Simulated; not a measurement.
# Cu2K2O4, r2SCAN: a self-consistent calculation at fixed positions

Program: an electronic-structure code (development build), plane waves with its own PAW datasets. The cell matches entry 1530993 of the Crystallography Open Database, at 1.013 times its volume per atom.

## Input

Lengths are in Å, energies in eV and positions fractional. Keys for the starting density, mixing and convergence are left out.

```yaml
crystal:
  lattice:
    - [2.19670625, 5.87411805, 0.0]
    - [2.19670625, -5.87411805, 0.0]
    - [0.0, 0.0, -5.43979784]
  atoms:
    - { symbol: Cu, position: [0.0059, 0.9941, 0.75] }
    - { symbol: Cu, position: [0.9941, 0.0059, 0.25] }
    - { symbol: K, position: [0.3005, 0.6995, 0.75] }
    - { symbol: K, position: [0.6995, 0.3005, 0.25] }
    - { symbol: O, position: [0.1049, 0.8951, 0.0] }
    - { symbol: O, position: [0.8951, 0.1049, 0.5] }
    - { symbol: O, position: [0.8951, 0.1049, 0.0] }
    - { symbol: O, position: [0.1049, 0.8951, 0.5] }
kpoints:
  mp_grid: { grid: [5, 5, 4], shift: [0.0, 0.0, 0.0] }
magnetization:
  spin_polarized: true
scf:
  occupations: { method: fermi_dirac }
hamiltonian:
  pseudopotentials: { kind: paw }
  xc: r2scan
basis:
  ecutwfc: 500
```

## Result

- Free energy: -18620.5149 eV per cell, -2327.5644 eV per atom (its zero depends on the PAW datasets)
- Energy extrapolated to zero smearing: -18620.5139 eV per cell
- Valence electrons: 80
- k-points at the start of the run: 27
- Spin: collinear, with every site's spin moment under 0.01 μB

Electrons near each atom are the smooth valence density's integral over a sphere (radii in Å: Cu 1.40, K 1.40, O 0.95). The spheres may overlap, only waves up to 11 Å⁻¹ are summed, and the values aren't ionic charges.

| Atom | Electrons |
|---|---|
| Cu 1 | 19.84 |
| Cu 2 | 19.84 |
| K 3 | 7.85 |
| K 4 | 7.85 |
| O 5 | 5.66 |
| O 6 | 5.66 |
| O 7 | 5.66 |
| O 8 | 5.66 |

Long-wave Fourier components of the smooth valence density, as its integral over the cell times exp(-iG·r), in electrons:

| h k l | d, Å | Re | Im |
|---|---|---|---|
| 1 -1 0 | 5.874 | 28.4 | 0.00 |
| 0 1 0 | 4.115 | 44.8 | 0.00 |
| 1 0 0 | 4.115 | 44.8 | 0.00 |
| 1 -1 1 | 3.991 | -5.06 | 0.00 |
| 1 -1 -1 | 3.991 | 5.06 | 0.00 |
| 0 1 1 | 3.282 | -11.5 | 0.00 |
| 0 1 -1 | 3.282 | 11.5 | 0.00 |
| 1 0 1 | 3.282 | 11.5 | 0.00 |
| 1 0 -1 | 3.282 | -11.5 | 0.00 |
| 2 -2 0 | 2.937 | 15.3 | 0.00 |
| 1 -2 0 | 2.923 | 29.2 | 0.00 |
| 2 -1 0 | 2.923 | 29.2 | 0.00 |
| 0 0 2 | 2.720 | -19.7 | 0.00 |
| 2 -2 1 | 2.584 | 12.3 | 0.00 |

This state isn't known to be the ground state.
